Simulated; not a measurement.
# GaO2Cu, r2SCAN with spin-orbit coupling: a self-consistent calculation at fixed positions

Program: an electronic-structure code (development build), plane waves with its own PAW datasets. The cell is a known structure type with other elements put in, at an estimated volume. It was generated, and needn't be a real material.

## Input

Lengths are in Å, energies in eV and positions fractional. Keys for the starting density, mixing and convergence are left out.

```yaml
crystal:
  lattice:
    - [3.142205, 0.0, 0.0]
    - [-1.571102, 2.72123, 0.0]
    - [0.0, -1.81415, 5.531929]
  atoms:
    - { symbol: Ga, position: [0.5, 0.0, 0.5] }
    - { symbol: O, position: [0.1061, 0.2122, 0.3183] }
    - { symbol: O, position: [0.8939, 0.7878, 0.6817] }
    - { symbol: Cu, position: [0.0, 0.0, 0.0] }
kpoints:
  mp_grid: { grid: [7, 7, 3], shift: [0.0, 0.5, 0.0] }
magnetization:
  noncollinear: true
  spin_orbit: true
scf:
  occupations: { method: fermi_dirac }
hamiltonian:
  pseudopotentials: { kind: paw_fr }
  xc: r2scan
basis:
  ecutwfc: 500
```

## Result

- Free energy: -11554.8850 eV per cell, -2888.7213 eV per atom (its zero depends on the PAW datasets)
- Energy extrapolated to zero smearing: -11554.8847 eV per cell
- Valence electrons: 44
- k-points at the start of the run: 44
- Spin: spinor wavefunctions, with every site's spin moment under 0.01 μB

Electrons near each atom are the smooth valence density's integral over a sphere (radii in Å: Ga 1.40, O 0.95, Cu 1.40). The spheres may overlap, only waves up to 11 Å⁻¹ are summed, and the values aren't ionic charges.

| Atom | Electrons |
|---|---|
| Ga 1 | 12.36 |
| O 2 | 5.79 |
| O 3 | 5.79 |
| Cu 4 | 19.44 |

Long-wave Fourier components of the smooth valence density, as its integral over the cell times exp(-iG·r), in electrons:

| h k l | d, Å | Re | Im |
|---|---|---|---|
| 0 0 1 | 5.532 | 1.49 | 0.00 |
| 0 0 2 | 2.766 | 17.2 | 0.00 |
| 0 1 -1 | 2.685 | 11.9 | 0.00 |
| 1 0 0 | 2.685 | 11.9 | 0.00 |
| 1 -1 0 | 2.685 | 11.9 | 0.00 |
| 1 0 -1 | 2.586 | 23.7 | 0.00 |
| 1 -1 1 | 2.586 | 23.7 | 0.00 |
| 0 1 0 | 2.586 | 23.7 | 0.00 |
| 0 1 -2 | 2.276 | 13.9 | 0.00 |
| 1 -1 -1 | 2.276 | 13.9 | 0.00 |
| 1 0 1 | 2.276 | 13.9 | 0.00 |
| 1 0 -2 | 2.104 | -1.76 | 0.00 |
| 1 -1 2 | 2.104 | -1.76 | 0.00 |
| 0 1 1 | 2.104 | -1.76 | 0.00 |

This state isn't known to be the ground state.
